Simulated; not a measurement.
# Cu2O4Ca4Ge4, PBE: a self-consistent calculation at fixed positions

Program: an electronic-structure code (development build), plane waves with its own PAW datasets. The cell is a slab in vacuum. It was generated, and needn't be a real material.

## Input

Lengths are in Å, energies in eV and positions fractional. Keys for the starting density, mixing and convergence are left out.

```yaml
crystal:
  lattice:
    - [3.648137, 0.0, 0.0]
    - [1.666472, -8.366595, 0.0]
    - [0.0, 0.0, 17.444419]
  atoms:
    - { symbol: Cu, position: [0.996089, 0.031509, 0.066659], spin: 1.0 }
    - { symbol: Cu, position: [0.938883, 0.157609, 0.265802], spin: -1.0 }
    - { symbol: O, position: [0.473913, 0.030684, 0.048926] }
    - { symbol: O, position: [0.456801, 0.161517, 0.261899] }
    - { symbol: O, position: [0.962152, 0.105986, 0.156385] }
    - { symbol: O, position: [0.884082, 0.200985, 0.377901] }
    - { symbol: Ca, position: [0.352306, 0.272367, 0.142512] }
    - { symbol: Ca, position: [0.276107, 0.376971, 0.345768] }
    - { symbol: Ca, position: [0.544795, 0.91986, 0.173762] }
    - { symbol: Ca, position: [0.413609, 0.055609, 0.379787] }
    - { symbol: Ge, position: [0.15314, 0.72229, 0.096874] }
    - { symbol: Ge, position: [0.072263, 0.834282, 0.301479] }
    - { symbol: Ge, position: [0.880794, 0.375558, 0.02934] }
    - { symbol: Ge, position: [0.828082, 0.481312, 0.216888] }
kpoints:
  mp_grid: { grid: [5, 2, 1], shift: [0.0, 0.0, 0.0] }
magnetization:
  spin_polarized: true
scf:
  occupations: { method: methfessel_paxton, width: 0.069 }
hamiltonian:
  pseudopotentials: { kind: paw }
  xc: pbe
basis:
  ecutwfc: 420
```

## Result

- Free energy: -39964.5949 eV per cell, -2854.6139 eV per atom (its zero depends on the PAW datasets)
- Energy extrapolated to zero smearing: -39964.5949 eV per cell
- Valence electrons: 158
- k-points at the start of the run: 6
- Spin: collinear
- Total spin moment of the cell: about -0.5 μB

Electrons near each atom are the smooth valence density's integral over a sphere (radii in Å: Cu 1.40, O 0.95, Ca 1.40, Ge 1.40). The spheres may overlap, only waves up to 11 Å⁻¹ are summed, and the values aren't ionic charges. The spin moments are the program's own, from other spheres that don't overlap.

| Atom | Electrons | Spin moment, μB |
|---|---|---|
| Cu 1 | 19.98 | -0.15 |
| Cu 2 | 19.79 | -0.03 |
| O 3 | 5.66 | -0.07 |
| O 4 | 5.82 | -0.01 |
| O 5 | 5.84 | -0.06 |
| O 6 | 5.70 | 0.00 |
| Ca 7 | 8.89 | 0.00 |
| Ca 8 | 8.60 | 0.00 |
| Ca 9 | 8.76 | 0.00 |
| Ca 10 | 8.86 | 0.00 |
| Ge 11 | 12.56 | 0.00 |
| Ge 12 | 12.69 | -0.03 |
| Ge 13 | 12.48 | -0.05 |
| Ge 14 | 12.70 | 0.01 |

Long-wave Fourier components of the smooth valence density, as its integral over the cell times exp(-iG·r), in electrons:

| h k l | d, Å | Re | Im |
|---|---|---|---|
| 0 0 1 | 17.444 | 41.1 | -111 |
| 0 0 2 | 8.722 | -24.7 | -25.3 |
| 0 1 0 | 8.367 | 33.6 | -34.3 |
| 0 1 1 | 7.544 | -17.6 | -24.5 |
| 0 1 -1 | 7.544 | 30.1 | 23.1 |
| 0 1 2 | 6.038 | 5.25 | 2.93 |
| 0 1 -2 | 6.038 | -9.24 | 11.7 |
| 0 0 3 | 5.815 | 21.7 | -16.2 |
| 0 1 3 | 4.775 | 12.2 | -24.5 |
| 0 1 -3 | 4.775 | 2.94 | 1.71 |
| 0 0 4 | 4.361 | 0.08 | -36.9 |
| 0 2 0 | 4.183 | 5.30 | -5.68 |
| 0 2 1 | 4.068 | 4.45 | 4.14 |
| 0 2 -1 | 4.068 | 19.8 | 0.35 |

This state isn't known to be the ground state.
